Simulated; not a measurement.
# Se4CrNb2, BLYP with spin-orbit coupling: a self-consistent calculation at fixed positions

Program: an electronic-structure code (development build), plane waves with its own PAW datasets. The cell is strained, with displaced atoms. It was generated, and needn't be a real material.

## Input

Lengths are in Å, energies in eV and positions fractional. Keys for the starting density, mixing and convergence are left out.

```yaml
crystal:
  lattice:
    - [-0.002967, 3.15362, -0.108235]
    - [4.068509, -1.751045, 5.565183]
    - [2.9413, 0.168257, -5.387768]
  atoms:
    - { symbol: Se, position: [0.633472, 0.283743, 0.985286] }
    - { symbol: Se, position: [0.356211, 0.726062, 0.017865] }
    - { symbol: Cr, position: [0.994292, 0.002263, 0.00364] }
    - { symbol: Se, position: [0.85613, 0.786629, 0.553315] }
    - { symbol: Se, position: [0.109845, 0.198197, 0.45747] }
    - { symbol: Nb, position: [0.269511, 0.52273, 0.325809] }
    - { symbol: Nb, position: [0.726236, 0.482036, 0.682352] }
kpoints:
  mp_grid: { grid: [6, 3, 3], shift: [0.0, 0.5, 0.0] }
magnetization:
  noncollinear: true
  spin_orbit: true
scf:
  occupations: { method: fermi_dirac }
hamiltonian:
  pseudopotentials: { kind: paw_fr }
  xc: blyp
basis:
  ecutwfc: 420
```

## Result

- Free energy: -34439.9395 eV per cell, -4919.9914 eV per atom (its zero depends on the PAW datasets)
- Energy extrapolated to zero smearing: -34439.8566 eV per cell
- Valence electrons: 104
- k-points at the start of the run: 28
- Spin: spinor wavefunctions, with every site's spin moment under 0.01 μB

Electrons near each atom are the smooth valence density's integral over a sphere (radii in Å: Se 1.40, Cr 1.40, Nb 1.40). The spheres may overlap, only waves up to 11 Å⁻¹ are summed, and the values aren't ionic charges.

| Atom | Electrons |
|---|---|
| Se 1 | 15.39 |
| Se 2 | 15.40 |
| Cr 3 | 13.50 |
| Se 4 | 15.62 |
| Se 5 | 15.44 |
| Nb 6 | 11.90 |
| Nb 7 | 11.87 |

Long-wave Fourier components of the smooth valence density, as its integral over the cell times exp(-iG·r), in electrons:

| h k l | d, Å | Re | Im |
|---|---|---|---|
| 0 1 0 | 6.208 | -6.47 | 0.68 |
| 0 0 1 | 5.563 | 4.12 | 0.59 |
| 0 1 -1 | 5.430 | 11.7 | 0.40 |
| 0 1 1 | 3.479 | 4.16 | -0.84 |
| 0 2 -1 | 3.382 | 8.61 | 3.97 |
| 0 2 0 | 3.104 | -16.3 | -1.22 |
| 1 -1 0 | 3.076 | 15.0 | 0.73 |
| 0 1 -2 | 3.064 | 4.08 | -0.05 |
| 1 0 0 | 3.029 | 8.64 | 1.50 |
| 1 -1 1 | 2.869 | -5.77 | -0.72 |
| 0 0 2 | 2.781 | 38.6 | -1.58 |
| 1 0 -1 | 2.737 | -0.33 | -0.83 |
| 0 2 -2 | 2.715 | -38.2 | -2.64 |
| 1 -2 1 | 2.620 | 25.7 | 1.48 |

A later search on this cell and these settings reached a state 53 meV per atom lower, so the state above isn't the ground state.
